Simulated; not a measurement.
# Co2O6Ca2, r2SCAN: a self-consistent calculation at fixed positions

Program: an electronic-structure code (development build), plane waves with its own PAW datasets. The cell is a known structure type with other elements put in, at an estimated volume. It was generated, and needn't be a real material.

## Input

Lengths are in Å, energies in eV and positions fractional. Keys for the starting density, mixing and convergence are left out.

```yaml
crystal:
  lattice:
    - [0.0, 3.83779076, 3.83779076]
    - [3.83779076, 0.0, 3.83779076]
    - [3.83779076, 3.83779076, 0.0]
  atoms:
    - { symbol: Co, position: [0.0, 0.0, 0.0], spin: 5.0 }
    - { symbol: Co, position: [0.5, 0.5, 0.5], spin: 5.0 }
    - { symbol: O, position: [0.75, 0.25, 0.25] }
    - { symbol: O, position: [0.25, 0.75, 0.75] }
    - { symbol: O, position: [0.25, 0.75, 0.25] }
    - { symbol: O, position: [0.75, 0.25, 0.75] }
    - { symbol: O, position: [0.25, 0.25, 0.75] }
    - { symbol: O, position: [0.75, 0.75, 0.25] }
    - { symbol: Ca, position: [0.25, 0.25, 0.25] }
    - { symbol: Ca, position: [0.75, 0.75, 0.75] }
kpoints:
  mp_grid: { grid: [4, 4, 4], shift: [0.0, 0.0, 0.0] }
magnetization:
  spin_polarized: true
scf:
  occupations: { method: fermi_dirac }
hamiltonian:
  pseudopotentials: { kind: paw }
  xc: r2scan
basis:
  ecutwfc: 500
```

## Result

- Free energy: -17321.1375 eV per cell, -1732.1138 eV per atom (its zero depends on the PAW datasets)
- Energy extrapolated to zero smearing: -17321.0541 eV per cell
- Valence electrons: 90
- k-points at the start of the run: 36 (the crystal's symmetry wasn't imposed)
- Spin: collinear
- Total spin moment of the cell: about 5.4 μB

Electrons near each atom are the smooth valence density's integral over a sphere (radii in Å: Co 1.39, O 0.95, Ca 1.40). The spheres may overlap, only waves up to 11 Å⁻¹ are summed, and the values aren't ionic charges. The spin moments are the program's own, from other spheres that don't overlap.

| Atom | Electrons | Spin moment, μB |
|---|---|---|
| Co 1 | 17.56 | 2.15 |
| Co 2 | 17.56 | 2.15 |
| O 3 | 5.67 | 0.14 |
| O 4 | 5.67 | 0.14 |
| O 5 | 5.67 | 0.14 |
| O 6 | 5.67 | 0.14 |
| O 7 | 5.67 | 0.14 |
| O 8 | 5.67 | 0.14 |
| Ca 9 | 8.25 | 0.00 |
| Ca 10 | 8.25 | 0.00 |

Long-wave Fourier components of the smooth valence density, as the integral over the cell of the density times exp(-iG·r), in electrons:

| h k l | d, Å | Re | Im |
|---|---|---|---|
| 0 1 1 | 3.838 | 24.1 | 0.00 |
| 1 0 1 | 3.838 | 24.1 | 0.00 |
| 1 1 0 | 3.838 | 24.1 | 0.00 |
| 0 1 -1 | 2.714 | 25.1 | 0.00 |
| 1 0 -1 | 2.714 | 25.1 | 0.00 |
| 1 1 2 | 2.714 | 25.1 | 0.00 |
| 1 -1 0 | 2.714 | 25.1 | 0.00 |
| 1 2 1 | 2.714 | 25.1 | 0.00 |
| 2 1 1 | 2.714 | 25.1 | 0.00 |
| 0 1 2 | 2.314 | -0.03 | 0.00 |
| 0 2 1 | 2.314 | 0.03 | 0.00 |
| 1 0 2 | 2.314 | -0.03 | 0.00 |
| 1 2 2 | 2.314 | -0.03 | 0.00 |
| 1 -1 1 | 2.314 | 0.03 | 0.00 |

This state isn't known to be the ground state.
